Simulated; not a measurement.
# Li4Mg2Sn2, a composed functional: a self-consistent calculation at fixed positions

Program: an electronic-structure code (development build), plane waves with its own PAW datasets. The cell is a known structure type with other elements put in, at an estimated volume. It was generated, and needn't be a real material.

## Input

Lengths are in Å, energies in eV and positions fractional. Keys for the starting density, mixing and convergence are left out.

```yaml
crystal:
  lattice:
    - [4.680694, 0.0, 0.0]
    - [-2.340347, 4.053604, 0.0]
    - [0.0, 0.0, 9.359349]
  atoms:
    - { symbol: Li, position: [0.3333, 0.6667, 0.5797] }
    - { symbol: Li, position: [0.6666, 0.3333, 0.0797] }
    - { symbol: Li, position: [0.3333, 0.6667, 0.9203] }
    - { symbol: Li, position: [0.6667, 0.3334, 0.4203] }
    - { symbol: Mg, position: [0.0, 0.0, 0.25] }
    - { symbol: Mg, position: [0.0, 0.0, 0.75] }
    - { symbol: Sn, position: [0.3333, 0.6667, 0.25] }
    - { symbol: Sn, position: [0.6666, 0.3333, 0.75] }
kpoints:
  mp_grid: { grid: [5, 5, 2], shift: [0.0, 0.0, 0.5] }
magnetization:
  spin_polarized: false
scf:
  occupations: { method: cold, width: 0.0292 }
  lower_state_search: "off"
hamiltonian:
  pseudopotentials: { kind: paw }
  xc: { exchange: r2scan, correlation: pbesol }
basis:
  ecutwfc: 500
```

## Result

- Free energy: -16777.3178 eV per cell, -2097.1647 eV per atom (its zero depends on the PAW datasets)
- Energy extrapolated to zero smearing: -16777.3178 eV per cell
- Valence electrons: 60
- k-points at the start of the run: 25
- Spin: not polarised

Electrons near each atom are the smooth valence density's integral over a sphere (radii in Å: Li 1.40, Mg 1.40, Sn 1.40). The spheres may overlap, only waves up to 11 Å⁻¹ are summed, and the values aren't ionic charges.

| Atom | Electrons |
|---|---|
| Li 1 | 2.48 |
| Li 2 | 2.48 |
| Li 3 | 2.48 |
| Li 4 | 2.48 |
| Mg 5 | 9.01 |
| Mg 6 | 9.01 |
| Sn 7 | 12.45 |
| Sn 8 | 12.45 |

Long-wave Fourier components of the smooth valence density, as its integral over the cell times exp(-iG·r), in electrons:

| h k l | d, Å | Re | Im |
|---|---|---|---|
| 0 0 2 | 4.680 | -34.1 | 0.00 |
| 0 1 0 | 4.054 | 1.29 | 0.00 |
| 1 0 0 | 4.054 | 1.28 | 0.00 |
| 1 -1 0 | 4.054 | 1.28 | 0.00 |
| 0 1 1 | 3.720 | 13.5 | 0.00 |
| 0 1 -1 | 3.720 | -13.5 | 0.00 |
| 1 0 1 | 3.720 | -13.5 | -0.01 |
| 1 0 -1 | 3.720 | 13.5 | 0.00 |
| 1 -1 1 | 3.720 | 13.5 | 0.00 |
| 1 -1 -1 | 3.720 | -13.5 | 0.00 |
| 0 1 2 | 3.064 | -7.98 | 0.00 |
| 0 1 -2 | 3.064 | -7.98 | 0.00 |
| 1 0 2 | 3.064 | -7.98 | 0.00 |
| 1 0 -2 | 3.064 | -7.97 | 0.00 |

This state isn't known to be the ground state.
